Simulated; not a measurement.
# Ge2Cu2Ca, PBEsol: a self-consistent calculation at fixed positions

Program: an electronic-structure code (development build), plane waves with its own PAW datasets. The cell is a known structure type with other elements put in, at an estimated volume. It was generated, and needn't be a real material.

## Input

Lengths are in Å, energies in eV and positions fractional. Keys for the starting density, mixing and convergence are left out.

```yaml
crystal:
  lattice:
    - [0.0, 4.12516727, 0.0]
    - [4.12516727, 0.0, 0.0]
    - [2.06258413, 2.06258413, -5.38151298]
  atoms:
    - { symbol: Ge, position: [0.381, 0.381, 0.238] }
    - { symbol: Ge, position: [0.619, 0.619, 0.762] }
    - { symbol: Cu, position: [0.75, 0.25, 0.5], spin: 1, spin_axis: [0.6507, -0.04897, 0.75775] }
    - { symbol: Cu, position: [0.25, 0.75, 0.5], spin: 1, spin_axis: [0.73079, -0.24575, 0.63683] }
    - { symbol: Ca, position: [0.0, 0.0, 0.0] }
kpoints:
  mp_grid: { grid: [5, 5, 4], shift: [0.0, 0.0, 0.5] }
magnetization:
  noncollinear: true
  spin_orbit: false
scf:
  occupations: { method: fermi_dirac, width: 0.026 }
hamiltonian:
  pseudopotentials: { kind: paw }
  xc: pbesol
basis:
  ecutwfc: 420
```

## Result

- Free energy: -23480.1283 eV per cell, -4696.0257 eV per atom (its zero depends on the PAW datasets)
- Energy extrapolated to zero smearing: -23480.1260 eV per cell
- Valence electrons: 76
- k-points at the start of the run: 30
- Spin: spinor wavefunctions, with every site's spin moment under 0.01 μB

Electrons near each atom are the smooth valence density's integral over a sphere (radii in Å: Ge 1.40, Cu 1.40, Ca 1.40). The spheres may overlap, only waves up to 11 Å⁻¹ are summed, and the values aren't ionic charges.

| Atom | Electrons |
|---|---|
| Ge 1 | 13.05 |
| Ge 2 | 13.05 |
| Cu 3 | 18.56 |
| Cu 4 | 18.56 |
| Ca 5 | 8.54 |

Long-wave Fourier components of the smooth valence density, as its integral over the cell times exp(-iG·r), in electrons:

| h k l | d, Å | Re | Im |
|---|---|---|---|
| 0 0 1 | 5.381 | -24.8 | 0.00 |
| 0 1 0 | 3.852 | -9.37 | 0.00 |
| 0 1 1 | 3.852 | -9.36 | 0.00 |
| 1 0 0 | 3.852 | -9.37 | 0.00 |
| 1 0 1 | 3.852 | -9.36 | 0.00 |
| 1 1 1 | 2.917 | -4.30 | 0.00 |
| 1 -1 0 | 2.917 | -4.29 | 0.00 |
| 0 1 2 | 2.707 | 16.4 | 0.00 |
| 1 0 2 | 2.707 | 16.4 | 0.00 |
| 0 1 -1 | 2.707 | 16.4 | 0.00 |
| 1 0 -1 | 2.707 | 16.4 | 0.00 |
| 0 0 2 | 2.691 | 14.7 | 0.00 |
| 1 1 0 | 2.564 | 33.0 | 0.00 |
| 1 1 2 | 2.564 | 33.0 | 0.00 |

This state isn't known to be the ground state.
